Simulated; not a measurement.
# Te4Ho2, HSE06: a self-consistent calculation at fixed positions

Program: an electronic-structure code (development build), plane waves with its own PAW datasets. The cell is a known structure type with other elements put in, at an estimated volume. It was generated, and needn't be a real material.

## Input

Lengths are in Å, energies in eV and positions fractional. Keys for the starting density, mixing and convergence are left out.

```yaml
crystal:
  lattice:
    - [0.0, 4.491209, 4.491209]
    - [4.491209, 0.0, 4.491209]
    - [4.491209, 4.491209, 0.0]
  atoms:
    - { symbol: Te, position: [0.625, 0.625, 0.625] }
    - { symbol: Te, position: [0.125, 0.625, 0.625] }
    - { symbol: Te, position: [0.625, 0.625, 0.125] }
    - { symbol: Te, position: [0.625, 0.125, 0.625] }
    - { symbol: Ho, position: [0.0, 0.0, 0.0] }
    - { symbol: Ho, position: [0.25, 0.25, 0.25] }
kpoints:
  mp_grid: { grid: [2, 2, 2], shift: [0, 0, 0] }
magnetization:
  spin_polarized: false
scf:
  occupations: { method: fermi_dirac }
hamiltonian:
  pseudopotentials: { kind: paw }
  xc: hse06
basis:
  ecutwfc: 420
```

## Result

The hybrid ran on the mesh above. Its free energy and density were then corrected to a 4×4×4 mesh, by adding the change that a PBE run showed between the two meshes.

- Free energy: -50567.4399 eV per cell, -8427.9066 eV per atom (its zero depends on the PAW datasets)
- Valence electrons: 106
- Spin: not polarised

Electrons near each atom are the smooth valence density's integral over a sphere (radii in Å: Te 1.40, Ho 1.40). The spheres may overlap, only waves up to 11 Å⁻¹ are summed, and the values aren't ionic charges.

| Atom | Electrons |
|---|---|
| Te 1 | 14.08 |
| Te 2 | 14.08 |
| Te 3 | 14.08 |
| Te 4 | 14.08 |
| Ho 5 | 18.77 |
| Ho 6 | 18.77 |

Long-wave Fourier components of the smooth valence density, as its integral over the cell times exp(-iG·r), in electrons:

| h k l | d, Å | Re | Im |
|---|---|---|---|
| 0 0 1 | 5.186 | -1.01 | 1.01 |
| 0 1 0 | 5.186 | -1.01 | 1.01 |
| 1 0 0 | 5.186 | -1.01 | 1.01 |
| 1 1 1 | 5.186 | -1.01 | -1.01 |
| 0 1 -1 | 3.176 | 27.9 | 0.00 |
| 1 0 -1 | 3.176 | 27.9 | 0.00 |
| 1 1 2 | 3.176 | 27.9 | 0.00 |
| 1 2 1 | 3.176 | 27.9 | 0.00 |
| 1 -1 0 | 3.176 | 27.9 | 0.00 |
| 2 1 1 | 3.176 | 27.9 | 0.00 |
| 0 1 2 | 2.708 | 24.8 | 24.8 |
| 0 2 1 | 2.708 | 24.8 | 24.8 |
| 1 0 2 | 2.708 | 24.8 | 24.8 |
| 1 1 -1 | 2.708 | 24.8 | -24.8 |

This state isn't known to be the ground state.
